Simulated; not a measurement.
# F6ZrIn, PBE: a self-consistent calculation at fixed positions

Program: an electronic-structure code (development build), plane waves with its own PAW datasets. The cell is a known structure type with other elements put in, then strained and with its atoms displaced. It was generated, and needn't be a real material.

## Input

Lengths are in Å, energies in eV and positions fractional. Keys for the starting density, mixing and convergence are left out.

```yaml
crystal:
  lattice:
    - [-0.114189, 4.120412, 4.242396]
    - [4.055009, -0.080177, 4.208383]
    - [4.080842, 4.112233, -0.10601]
  atoms:
    - { symbol: F, position: [0.240389, 0.754491, 0.246183] }
    - { symbol: F, position: [0.24877, 0.749838, 0.753311] }
    - { symbol: F, position: [0.754862, 0.246713, 0.751104] }
    - { symbol: F, position: [0.756667, 0.244742, 0.253616] }
    - { symbol: F, position: [0.249712, 0.253121, 0.752684] }
    - { symbol: F, position: [0.760366, 0.740483, 0.254261] }
    - { symbol: Zr, position: [0.9932, 0.024035, 0.989071] }
    - { symbol: In, position: [0.505584, 0.491924, 0.50089] }
kpoints:
  mp_grid: { grid: [4, 4, 4], shift: [0.0, 0.0, 0.0] }
magnetization:
  spin_polarized: false
scf:
  occupations: { method: fermi_dirac }
  lower_state_search: "off"
hamiltonian:
  pseudopotentials: { kind: paw }
  xc: pbe
basis:
  ecutwfc: 420
```

## Result

- Free energy: -14638.5291 eV per cell, -1829.8161 eV per atom (its zero depends on the PAW datasets)
- Energy extrapolated to zero smearing: -14638.4472 eV per cell
- Valence electrons: 67
- k-points at the start of the run: 36
- Spin: not polarised

Electrons near each atom are the smooth valence density's integral over a sphere (radii in Å: F 0.96, Zr 1.40, In 1.40). The spheres may overlap, only waves up to 11 Å⁻¹ are summed, and the values aren't ionic charges.

| Atom | Electrons |
|---|---|
| F 1 | 6.73 |
| F 2 | 6.73 |
| F 3 | 6.78 |
| F 4 | 6.77 |
| F 5 | 6.73 |
| F 6 | 6.70 |
| Zr 7 | 10.21 |
| In 8 | 11.65 |

Long-wave Fourier components of the smooth valence density, as its integral over the cell times exp(-iG·r), in electrons:

| h k l | d, Å | Re | Im |
|---|---|---|---|
| 1 0 0 | 4.893 | -0.20 | 0.65 |
| 0 0 1 | 4.877 | -1.45 | 0.58 |
| 0 1 0 | 4.840 | -1.63 | -1.63 |
| 1 1 1 | 4.717 | -1.24 | -0.39 |
| 1 1 0 | 4.276 | 29.6 | -0.40 |
| 1 0 1 | 4.155 | 29.3 | -0.98 |
| 0 1 1 | 4.123 | 29.3 | -0.11 |
| 1 0 -1 | 3.019 | 2.35 | -0.25 |
| 0 1 -1 | 3.007 | 2.18 | -0.77 |
| 1 -1 0 | 2.959 | 2.11 | 0.09 |
| 2 1 1 | 2.954 | 2.28 | -0.26 |
| 1 2 1 | 2.919 | 2.04 | -0.28 |
| 1 1 2 | 2.895 | 2.12 | -0.22 |
| 1 1 -1 | 2.595 | -1.63 | -1.02 |

This state isn't known to be the ground state.
